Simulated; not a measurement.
# Co4Ir4, a composed functional: a self-consistent calculation at fixed positions

Program: an electronic-structure code (development build), plane waves with its own PAW datasets. The cell is a known structure type with other elements put in, at an estimated volume. It was generated, and needn't be a real material.

## Input

Lengths are in Å, energies in eV and positions fractional. Keys for the starting density, mixing and convergence are left out.

```yaml
crystal:
  lattice:
    - [4.513941, 0.0, 0.0]
    - [0.0, 4.513941, 0.0]
    - [0.0, 0.0, 4.513941]
  atoms:
    - { symbol: Co, position: [0.84, 0.84, 0.84] }
    - { symbol: Co, position: [0.66, 0.16, 0.34] }
    - { symbol: Co, position: [0.34, 0.66, 0.16] }
    - { symbol: Co, position: [0.16, 0.34, 0.66] }
    - { symbol: Ir, position: [0.14, 0.14, 0.14] }
    - { symbol: Ir, position: [0.36, 0.86, 0.64] }
    - { symbol: Ir, position: [0.64, 0.36, 0.86] }
    - { symbol: Ir, position: [0.86, 0.64, 0.36] }
kpoints:
  mp_grid: { grid: [2, 2, 2], shift: [0, 0, 0] }
magnetization:
  spin_polarized: false
scf:
  occupations: { method: fermi_dirac }
hamiltonian:
  pseudopotentials: { kind: paw }
  xc:
    exchange: pbe
    correlation: pbe
    exx: { coeff: 0.336, omega: 0.108 }
basis:
  ecutwfc: 420
```

## Result

The hybrid ran on the mesh above. Its free energy and density were then corrected to a 4×4×4 mesh, by adding the change that a PBE run showed between the two meshes.

- Free energy: -68236.6172 eV per cell, -8529.5771 eV per atom (its zero depends on the PAW datasets)
- Valence electrons: 136
- k-points at the start of the run: 4
- Spin: not polarised

Electrons near each atom are the smooth valence density's integral over a sphere (radii in Å: Co 1.39, Ir 1.40). The spheres may overlap, only waves up to 11 Å⁻¹ are summed, and the values aren't ionic charges.

| Atom | Electrons |
|---|---|
| Co 1 | 17.70 |
| Co 2 | 17.70 |
| Co 3 | 17.70 |
| Co 4 | 17.70 |
| Ir 5 | 16.50 |
| Ir 6 | 16.50 |
| Ir 7 | 16.50 |
| Ir 8 | 16.50 |

Long-wave Fourier components of the smooth valence density, as its integral over the cell times exp(-iG·r), in electrons:

| h k l | d, Å | Re | Im |
|---|---|---|---|
| 0 1 1 | 3.192 | 0.00 | 2.95 |
| 0 1 -1 | 3.192 | 0.00 | 2.95 |
| 1 0 1 | 3.192 | 0.00 | 2.95 |
| 1 0 -1 | 3.192 | 0.00 | -2.95 |
| 1 1 0 | 3.192 | 0.00 | 2.95 |
| 1 -1 0 | 3.192 | 0.00 | 2.95 |
| 1 1 1 | 2.606 | 15.9 | -12.6 |
| 1 1 -1 | 2.606 | 15.9 | 12.6 |
| 1 -1 1 | 2.606 | 15.9 | 12.6 |
| 1 -1 -1 | 2.606 | 15.9 | -12.6 |
| 0 0 2 | 2.257 | -23.2 | 0.00 |
| 0 2 0 | 2.257 | -23.2 | 0.00 |
| 2 0 0 | 2.257 | -23.2 | 0.00 |
| 0 1 2 | 2.019 | 0.00 | 4.28 |

This state isn't known to be the ground state.
